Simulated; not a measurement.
# Nb2P2Ga2O10, PBE: a self-consistent calculation at fixed positions

Program: an electronic-structure code (development build), plane waves with its own PAW datasets. The cell is a known structure type with other elements put in, then strained and with its atoms displaced. It was generated, and needn't be a real material.

## Input

Lengths are in Å, energies in eV and positions fractional. Keys for the starting density, mixing and convergence are left out.

```yaml
crystal:
  lattice:
    - [6.572225, -0.162077, 0.001277]
    - [-0.2101, 8.4708, -0.091406]
    - [-3.055465, 0.005804, 6.435896]
  atoms:
    - { symbol: Nb, position: [0.749425, 0.264512, 0.024618] }
    - { symbol: Nb, position: [0.252704, 0.763969, 0.983737] }
    - { symbol: P, position: [0.254807, 0.442181, 0.24185] }
    - { symbol: P, position: [0.754031, 0.920087, 0.748937] }
    - { symbol: Ga, position: [0.244124, 0.414359, 0.712585] }
    - { symbol: Ga, position: [0.76634, 0.909194, 0.289846] }
    - { symbol: O, position: [0.746909, 0.169515, 0.745806] }
    - { symbol: O, position: [0.242953, 0.677296, 0.252777] }
    - { symbol: O, position: [0.847067, 0.034409, 0.13674] }
    - { symbol: O, position: [0.149337, 0.535803, 0.877255] }
    - { symbol: O, position: [0.065053, 0.322709, 0.084066] }
    - { symbol: O, position: [0.934654, 0.829543, 0.908498] }
    - { symbol: O, position: [0.65172, 0.448205, 0.867904] }
    - { symbol: O, position: [0.345028, 0.956151, 0.12497] }
    - { symbol: O, position: [0.443003, 0.18256, 0.899792] }
    - { symbol: O, position: [0.567231, 0.669648, 0.111811] }
kpoints:
  mp_grid: { grid: [3, 2, 3], shift: [0.5, 0.5, 0.5] }
magnetization:
  spin_polarized: false
scf:
  occupations: { method: fermi_dirac }
  lower_state_search: "off"
hamiltonian:
  pseudopotentials: { kind: paw }
  xc: pbe
basis:
  ecutwfc: 420
```

## Result

- Free energy: -23847.6192 eV per cell, -1490.4762 eV per atom (its zero depends on the PAW datasets)
- Energy extrapolated to zero smearing: -23847.4809 eV per cell
- Valence electrons: 122
- k-points at the start of the run: 9
- Spin: not polarised

Electrons near each atom are the smooth valence density's integral over a sphere (radii in Å: Nb 1.40, P 1.39, Ga 1.40, O 0.95). The spheres may overlap, only waves up to 11 Å⁻¹ are summed, and the values aren't ionic charges.

| Atom | Electrons |
|---|---|
| Nb 1 | 11.84 |
| Nb 2 | 11.77 |
| P 3 | 5.10 |
| P 4 | 5.50 |
| Ga 5 | 11.80 |
| Ga 6 | 12.13 |
| O 7 | 5.44 |
| O 8 | 5.51 |
| O 9 | 5.67 |
| O 10 | 5.63 |
| O 11 | 5.83 |
| O 12 | 5.91 |
| O 13 | 5.55 |
| O 14 | 5.58 |
| O 15 | 5.53 |
| O 16 | 5.44 |

Long-wave Fourier components of the smooth valence density, as its integral over the cell times exp(-iG·r), in electrons:

| h k l | d, Å | Re | Im |
|---|---|---|---|
| 0 1 0 | 8.462 | -0.35 | 0.38 |
| 0 0 1 | 6.435 | 50.0 | -0.81 |
| 1 0 0 | 5.931 | 1.15 | 0.32 |
| 1 0 -1 | 5.765 | -6.28 | 0.00 |
| 0 1 -1 | 5.176 | -18.3 | 16.3 |
| 0 1 1 | 5.070 | 17.3 | -17.7 |
| 1 -1 0 | 4.985 | -10.6 | 26.6 |
| 1 -1 -1 | 4.839 | -29.8 | -4.66 |
| 1 1 0 | 4.738 | 12.3 | 28.2 |
| 1 1 -1 | 4.692 | 29.6 | -3.39 |
| 0 2 0 | 4.231 | -4.48 | 18.4 |
| 1 0 1 | 3.650 | 6.71 | -1.30 |
| 0 2 -1 | 3.571 | -13.7 | -0.28 |
| 1 -2 0 | 3.536 | 2.01 | -10.4 |

This state isn't known to be the ground state.
